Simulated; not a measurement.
# F12K4Ir2, PBE: a self-consistent calculation at fixed positions

Program: an electronic-structure code (development build), plane waves with its own PAW datasets. The cell is a slab in vacuum. It was generated, and needn't be a real material.

## Input

Lengths are in Å, energies in eV and positions fractional. Keys for the starting density, mixing and convergence are left out.

```yaml
crystal:
  lattice:
    - [6.021961, 0.0, 0.0]
    - [-2.858027, -5.033208, 0.0]
    - [0.0, 0.0, 21.93057]
  atoms:
    - { symbol: F, position: [0.8569, 0.164277, 0.158515] }
    - { symbol: F, position: [0.898003, 0.19427, 0.371554] }
    - { symbol: F, position: [0.338961, 0.158764, 0.150577] }
    - { symbol: F, position: [0.356914, 0.189333, 0.371072] }
    - { symbol: F, position: [0.859271, 0.707475, 0.157284] }
    - { symbol: F, position: [0.902028, 0.72592, 0.373839] }
    - { symbol: F, position: [0.17636, 0.855584, 0.055746] }
    - { symbol: F, position: [0.19098, 0.851729, 0.275706] }
    - { symbol: F, position: [0.137842, 0.294579, 0.053629] }
    - { symbol: F, position: [0.167545, 0.361606, 0.267955] }
    - { symbol: F, position: [0.679371, 0.839745, 0.054609] }
    - { symbol: F, position: [0.697408, 0.856501, 0.27631] }
    - { symbol: K, position: [0.667887, 0.353724, 0.038486] }
    - { symbol: K, position: [0.710565, 0.352299, 0.259857] }
    - { symbol: K, position: [0.340632, 0.679671, 0.171151] }
    - { symbol: K, position: [0.375289, 0.700728, 0.377645] }
    - { symbol: Ir, position: [0.004597, 0.027065, 0.110962] }
    - { symbol: Ir, position: [0.062251, 0.041649, 0.324473] }
kpoints:
  mp_grid: { grid: [4, 4, 1], shift: [0.0, 0.0, 0.0] }
magnetization:
  spin_polarized: false
scf:
  occupations: { method: fermi_dirac }
  lower_state_search: "off"
hamiltonian:
  pseudopotentials: { kind: paw }
  xc: pbe
basis:
  ecutwfc: 420
```

## Result

- Free energy: -39726.1754 eV per cell, -2207.0097 eV per atom (its zero depends on the PAW datasets)
- Energy extrapolated to zero smearing: -39725.9281 eV per cell
- Valence electrons: 154
- k-points at the start of the run: 10
- Spin: not polarised

Electrons near each atom are the smooth valence density's integral over a sphere (radii in Å: F 0.96, K 1.40, Ir 1.40). The spheres may overlap, only waves up to 11 Å⁻¹ are summed, and the values aren't ionic charges.

| Atom | Electrons |
|---|---|
| F 1 | 6.80 |
| F 2 | 6.71 |
| F 3 | 6.69 |
| F 4 | 6.75 |
| F 5 | 6.73 |
| F 6 | 6.70 |
| F 7 | 6.64 |
| F 8 | 6.71 |
| F 9 | 6.75 |
| F 10 | 6.68 |
| F 11 | 6.64 |
| F 12 | 6.65 |
| K 13 | 7.78 |
| K 14 | 7.80 |
| K 15 | 7.81 |
| K 16 | 7.80 |
| Ir 17 | 16.72 |
| Ir 18 | 16.47 |

Long-wave Fourier components of the smooth valence density, as the integral over the cell of the density times exp(-iG·r), in electrons:

| h k l | d, Å | Re | Im |
|---|---|---|---|
| 0 0 1 | 21.931 | 25.0 | -111 |
| 0 0 2 | 10.965 | -24.3 | -10.1 |
| 0 0 3 | 7.310 | 26.7 | -30.2 |
| 0 0 4 | 5.483 | -29.7 | -36.9 |
| 1 0 0 | 5.237 | 31.4 | -6.90 |
| 1 -1 0 | 5.098 | 27.9 | 1.24 |
| 1 0 1 | 5.093 | -1.86 | -19.5 |
| 1 0 -1 | 5.093 | 11.4 | 28.6 |
| 0 1 0 | 5.033 | 31.1 | -4.50 |
| 1 -1 1 | 4.966 | 7.58 | -20.7 |
| 1 -1 -1 | 4.966 | 3.50 | 19.6 |
| 0 1 1 | 4.906 | 3.04 | -25.8 |
| 0 1 -1 | 4.906 | 8.07 | 20.5 |
| 1 0 2 | 4.725 | -1.52 | 0.83 |

This state isn't known to be the ground state.
